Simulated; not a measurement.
# Se2LaPt, PBE: a self-consistent calculation at fixed positions

Program: an electronic-structure code (development build), plane waves with its own PAW datasets. The cell is a known structure type with other elements put in, at an estimated volume. It was generated, and needn't be a real material.

## Input

Lengths are in Å, energies in eV and positions fractional. Keys for the starting density, mixing and convergence are left out.

```yaml
crystal:
  lattice:
    - [2.035227, 3.525113, 0.0]
    - [-2.035227, 3.525113, 0.0]
    - [-2.035227, 1.175035, 7.315859]
  atoms:
    - { symbol: Se, position: [0.2345, 0.531, 0.7035] }
    - { symbol: Se, position: [0.7655, 0.469, 0.2965] }
    - { symbol: La, position: [0.5, 0.0, 0.5] }
    - { symbol: Pt, position: [0.0, 0.0, 0.0] }
kpoints:
  mp_grid: { grid: [5, 5, 3], shift: [0.0, 0.5, 0.5] }
magnetization:
  spin_polarized: false
scf:
  occupations: { method: fermi_dirac }
  lower_state_search: "off"
hamiltonian:
  pseudopotentials: { kind: paw }
  xc: pbe
basis:
  ecutwfc: 420
```

## Result

- Free energy: -29712.2538 eV per cell, -7428.0635 eV per atom (its zero depends on the PAW datasets)
- Energy extrapolated to zero smearing: -29712.1828 eV per cell
- Valence electrons: 61
- k-points at the start of the run: 24
- Spin: not polarised

Electrons near each atom are the smooth valence density's integral over a sphere (radii in Å: Se 1.40, La 1.40, Pt 1.40). The spheres may overlap, only waves up to 11 Å⁻¹ are summed, and the values aren't ionic charges.

| Atom | Electrons |
|---|---|
| Se 1 | 15.11 |
| Se 2 | 15.11 |
| La 3 | 8.44 |
| Pt 4 | 16.47 |

Long-wave Fourier components of the smooth valence density, as its integral over the cell times exp(-iG·r), in electrons:

| h k l | d, Å | Re | Im |
|---|---|---|---|
| 0 0 1 | 7.316 | -1.12 | 0.00 |
| 0 0 2 | 3.658 | -2.18 | 0.00 |
| 1 1 0 | 3.481 | 9.54 | 0.00 |
| 1 0 0 | 3.481 | 9.54 | 0.00 |
| 0 1 1 | 3.481 | 9.54 | 0.00 |
| 1 1 1 | 3.356 | -6.18 | 0.00 |
| 0 1 0 | 3.356 | -6.17 | 0.00 |
| 1 0 -1 | 3.356 | -6.18 | 0.00 |
| 1 0 1 | 2.966 | 34.7 | 0.00 |
| 1 1 -1 | 2.966 | 34.7 | 0.00 |
| 0 1 2 | 2.966 | 34.7 | 0.00 |
| 0 1 -1 | 2.748 | 16.2 | 0.00 |
| 1 0 -2 | 2.748 | 16.2 | 0.00 |
| 1 1 2 | 2.748 | 16.2 | 0.00 |

This state isn't known to be the ground state.
